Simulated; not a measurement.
# Hg2Zn4, a composed functional: a self-consistent calculation at fixed positions

Program: an electronic-structure code (development build), plane waves with its own PAW datasets. The cell is a known structure type with other elements put in, at an estimated volume. It was generated, and needn't be a real material.

## Input

Lengths are in Å, energies in eV and positions fractional. Keys for the starting density, mixing and convergence are left out.

```yaml
crystal:
  lattice:
    - [0.0, 3.882912, 3.882912]
    - [3.882912, 0.0, 3.882912]
    - [3.882912, 3.882912, 0.0]
  atoms:
    - { symbol: Hg, position: [0.0, 0.0, 0.0] }
    - { symbol: Hg, position: [0.25, 0.25, 0.25] }
    - { symbol: Zn, position: [0.625, 0.625, 0.625] }
    - { symbol: Zn, position: [0.125, 0.625, 0.625] }
    - { symbol: Zn, position: [0.625, 0.625, 0.125] }
    - { symbol: Zn, position: [0.625, 0.125, 0.625] }
kpoints:
  mp_grid: { grid: [2, 2, 2], shift: [0, 0, 0] }
magnetization:
  spin_polarized: false
scf:
  occupations: { method: gaussian, width: 0.2798 }
hamiltonian:
  pseudopotentials: { kind: paw }
  xc: { preset: r2scan0, exx: 0.071 }
basis:
  ecutwfc: 500
```

## Result

The hybrid ran on the mesh above. Its free energy and density were then corrected to a 4×4×4 mesh, by adding the change that an r2SCAN run showed between the two meshes.

- Free energy: -40953.6587 eV per cell, -6825.6098 eV per atom (its zero depends on the PAW datasets)
- Valence electrons: 88
- k-points at the start of the run: 3
- Spin: not polarised

Electrons near each atom are the smooth valence density's integral over a sphere (radii in Å: Hg 1.40, Zn 1.40). The spheres may overlap, only waves up to 11 Å⁻¹ are summed, and the values aren't ionic charges.

| Atom | Electrons |
|---|---|
| Hg 1 | 18.52 |
| Hg 2 | 18.52 |
| Zn 3 | 11.11 |
| Zn 4 | 11.11 |
| Zn 5 | 11.11 |
| Zn 6 | 11.11 |

Long-wave Fourier components of the smooth valence density, as its integral over the cell times exp(-iG·r), in electrons:

| h k l | d, Å | Re | Im |
|---|---|---|---|
| 0 1 0 | 4.484 | 1.85 | -1.85 |
| 1 0 0 | 4.484 | 1.85 | -1.85 |
| 0 0 1 | 4.484 | 1.85 | -1.85 |
| 1 1 1 | 4.484 | 1.85 | 1.85 |
| 1 -1 0 | 2.746 | 23.2 | 0.00 |
| 1 2 1 | 2.746 | 23.2 | 0.00 |
| 2 1 1 | 2.746 | 23.2 | 0.00 |
| 0 1 -1 | 2.746 | 23.2 | 0.00 |
| 1 0 -1 | 2.746 | 23.2 | 0.00 |
| 1 1 2 | 2.746 | 23.2 | 0.00 |
| 0 2 1 | 2.341 | 19.9 | 19.9 |
| 1 2 0 | 2.341 | 19.9 | 19.9 |
| 1 -1 1 | 2.341 | 19.9 | -19.9 |
| 1 -1 -1 | 2.341 | 19.9 | 19.9 |

This state isn't known to be the ground state.
